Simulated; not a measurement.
# Nb2H4, r2SCAN +U: a self-consistent calculation at fixed positions

Program: an electronic-structure code (development build), plane waves with its own PAW datasets. The cell is strained, with displaced atoms. It was generated, and needn't be a real material.

## Input

Lengths are in Å, energies in eV and positions fractional. Keys for the starting density, mixing and convergence are left out.

```yaml
crystal:
  lattice:
    - [-2.295052, 0.02222, 2.304356]
    - [2.275599, -0.002206, 2.284903]
    - [-0.024427, 4.568222, 0.020014]
  atoms:
    - { symbol: Nb, position: [0.98285, 0.992979, 0.992916] }
    - { symbol: Nb, position: [0.544087, 0.53755, 0.548585] }
    - { symbol: H, position: [0.986603, 0.514516, 0.244841] }
    - { symbol: H, position: [0.524326, 0.941318, 0.764206] }
    - { symbol: H, position: [0.035685, 0.499592, 0.768942] }
    - { symbol: H, position: [0.505986, 0.951354, 0.251386] }
kpoints:
  mp_grid: { grid: [6, 6, 4], shift: [0.5, 0.5, 0.5] }
magnetization:
  spin_polarized: false
scf:
  occupations: { method: fermi_dirac, width: 0.0109 }
  lower_state_search: "off"
hamiltonian:
  pseudopotentials: { kind: paw }
  xc: r2scan
  hubbard:
    projectors: all-electron-ortho-atomic
    sites: [{ species: Nb, l: d, u_eff: 1.56 }]
basis:
  ecutwfc: 500
```

## Result

- Free energy: -9187.9662 eV per cell, -1531.3277 eV per atom (its zero depends on the PAW datasets)
- Energy extrapolated to zero smearing: -9187.9660 eV per cell
- Valence electrons: 30
- k-points at the start of the run: 72
- Spin: not polarised

Electrons near each atom are the smooth valence density's integral over a sphere (radii in Å: Nb 1.40, H 0.66). The spheres may overlap, only waves up to 11 Å⁻¹ are summed, and the values aren't ionic charges.

| Atom | Electrons |
|---|---|
| Nb 1 | 11.55 |
| Nb 2 | 11.59 |
| H 3 | 0.74 |
| H 4 | 0.86 |
| H 5 | 0.81 |
| H 6 | 0.74 |

Eigenvalues of the Hubbard occupation matrices (for one spin):

- Nb 1 4d: 0.37 0.40 0.41 0.48 0.53
- Nb 2 4d: 0.38 0.39 0.43 0.46 0.52

Long-wave Fourier components of the smooth valence density, as its integral over the cell times exp(-iG·r), in electrons:

| h k l | d, Å | Re | Im |
|---|---|---|---|
| 0 0 1 | 4.568 | 0.64 | 3.37 |
| 1 0 0 | 3.252 | 0.22 | 2.92 |
| 0 1 0 | 3.225 | 0.14 | 2.64 |
| 1 0 1 | 2.667 | 10.8 | -2.35 |
| 0 1 -1 | 2.636 | 11.4 | 0.41 |
| 0 1 1 | 2.633 | 10.5 | -2.46 |
| 1 0 -1 | 2.632 | 11.4 | 0.55 |
| 1 1 0 | 2.295 | 6.65 | -1.77 |
| 1 -1 0 | 2.285 | 7.37 | 0.61 |
| 0 0 2 | 2.284 | 6.35 | -2.09 |
| 1 1 1 | 2.058 | 0.91 | 3.63 |
| 1 -1 1 | 2.053 | -0.19 | 1.81 |
| 1 1 -1 | 2.043 | 0.06 | 1.25 |
| 1 -1 -1 | 2.035 | 0.31 | -0.95 |

This state isn't known to be the ground state.
